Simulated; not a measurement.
# Ni2GaNb, a composed functional: a self-consistent calculation at fixed positions

Program: an electronic-structure code (development build), plane waves with its own PAW datasets. The cell is a known structure type with other elements put in, at an estimated volume. It was generated, and needn't be a real material.

## Input

Lengths are in Å, energies in eV and positions fractional. Keys for the starting density, mixing and convergence are left out.

```yaml
crystal:
  lattice:
    - [0.0, 2.992671, 2.992671]
    - [2.992671, 0.0, 2.992671]
    - [2.992671, 2.992671, 0.0]
  atoms:
    - { symbol: Ni, position: [0.25, 0.25, 0.25] }
    - { symbol: Ni, position: [0.75, 0.75, 0.75] }
    - { symbol: Ga, position: [0.0, 0.0, 0.0] }
    - { symbol: Nb, position: [0.5, 0.5, 0.5] }
kpoints:
  mp_grid: { grid: [3, 3, 3], shift: [0, 0, 0] }
magnetization:
  spin_polarized: false
scf:
  occupations: { method: fermi_dirac, width: 0.0395 }
hamiltonian:
  pseudopotentials: { kind: paw }
  xc:
    exchange: pbe
    correlation: pbe
    exx: { coeff: 0.493, omega: 0.312 }
basis:
  ecutwfc: 420
```

## Result

The hybrid ran on the mesh above. Its free energy and density were then corrected to a 5×5×5 mesh, by adding the change that a PBE run showed between the two meshes.

- Free energy: -20013.6539 eV per cell, -5003.4135 eV per atom (its zero depends on the PAW datasets)
- Valence electrons: 62
- k-points at the start of the run: 4
- Spin: not polarised

Electrons near each atom are the smooth valence density's integral over a sphere (radii in Å: Ni 1.38, Ga 1.40, Nb 1.40). The spheres may overlap, only waves up to 11 Å⁻¹ are summed, and the values aren't ionic charges.

| Atom | Electrons |
|---|---|
| Ni 1 | 18.15 |
| Ni 2 | 18.15 |
| Ga 3 | 12.40 |
| Nb 4 | 11.30 |

Long-wave Fourier components of the smooth valence density, as the integral over the cell of the density times exp(-iG·r), in electrons:

| h k l | d, Å | Re | Im |
|---|---|---|---|
| 0 0 1 | 3.456 | 2.07 | 0.00 |
| 0 1 0 | 3.456 | 2.07 | 0.00 |
| 1 0 0 | 3.456 | 2.07 | 0.00 |
| 1 1 1 | 3.456 | 2.07 | 0.00 |
| 0 1 1 | 2.993 | -11.8 | 0.00 |
| 1 0 1 | 2.993 | -11.8 | 0.00 |
| 1 1 0 | 2.993 | -11.8 | 0.00 |
| 1 2 1 | 2.116 | 33.4 | 0.00 |
| 2 1 1 | 2.116 | 33.4 | 0.00 |
| 0 1 -1 | 2.116 | 33.4 | 0.00 |
| 1 0 -1 | 2.116 | 33.4 | 0.00 |
| 1 1 2 | 2.116 | 33.4 | 0.00 |
| 1 -1 0 | 2.116 | 33.4 | 0.00 |
| 0 1 2 | 1.805 | 3.47 | 0.00 |

This state isn't known to be the ground state. Spin polarisation was switched off, and a magnetic state may lie much lower.
